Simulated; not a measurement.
# Pt2La, a composed functional +U: a self-consistent calculation at fixed positions

Program: an electronic-structure code (development build), plane waves with its own PAW datasets. The cell is a known structure type with other elements put in, at an estimated volume. It was generated, and needn't be a real material.

## Input

Lengths are in Å, energies in eV and positions fractional. Keys for the starting density, mixing and convergence are left out.

```yaml
crystal:
  lattice:
    - [0.0, 4.277861, 0.0]
    - [4.277861, 0.0, 0.0]
    - [2.13893, 2.13893, -5.209211]
  atoms:
    - { symbol: Pt, position: [0.75, 0.25, 0.5] }
    - { symbol: Pt, position: [0.25, 0.75, 0.5] }
    - { symbol: La, position: [0.0, 0.0, 0.0] }
kpoints:
  mp_grid: { grid: [5, 5, 4], shift: [0.0, 0.0, 0.0] }
magnetization:
  spin_polarized: false
scf:
  occupations: { method: fermi_dirac }
  lower_state_search: "off"
hamiltonian:
  pseudopotentials: { kind: paw }
  xc: { exchange: r2scan, correlation: pbe }
  hubbard:
    projectors: all-electron-ortho-atomic
    sites: [{ species: La, l: f, u_eff: 5.01 }]
basis:
  ecutwfc: 500
```

## Result

- Free energy: -31333.8799 eV per cell, -10444.6266 eV per atom (its zero depends on the PAW datasets)
- Energy extrapolated to zero smearing: -31333.8305 eV per cell
- Valence electrons: 47
- k-points at the start of the run: 33
- Spin: not polarised

Electrons near each atom are the smooth valence density's integral over a sphere (radii in Å: Pt 1.40, La 1.40). The spheres may overlap, only waves up to 11 Å⁻¹ are summed, and the values aren't ionic charges.

| Atom | Electrons |
|---|---|
| Pt 1 | 16.72 |
| Pt 2 | 16.72 |
| La 3 | 7.99 |

Eigenvalues of the Hubbard occupation matrices (for one spin):

- La 3 4f: 0.00 0.00 0.01 0.01 0.01 0.01 0.01

Long-wave Fourier components of the smooth valence density, as its integral over the cell times exp(-iG·r), in electrons:

| h k l | d, Å | Re | Im |
|---|---|---|---|
| 0 0 1 | 5.209 | -23.2 | 0.00 |
| 0 1 1 | 3.957 | 5.70 | 0.00 |
| 1 0 1 | 3.957 | 5.70 | 0.00 |
| 0 1 0 | 3.957 | 5.70 | 0.00 |
| 1 0 0 | 3.957 | 5.70 | 0.00 |
| 1 1 1 | 3.025 | -17.8 | 0.00 |
| 1 -1 0 | 3.025 | -17.8 | 0.00 |
| 0 1 2 | 2.696 | 3.20 | 0.00 |
| 0 1 -1 | 2.696 | 3.20 | 0.00 |
| 1 0 2 | 2.696 | 3.20 | 0.00 |
| 1 0 -1 | 2.696 | 3.20 | 0.00 |
| 1 1 0 | 2.616 | 21.9 | 0.00 |
| 1 1 2 | 2.616 | 21.9 | 0.00 |
| 1 -1 1 | 2.616 | 21.9 | 0.00 |

This state isn't known to be the ground state.
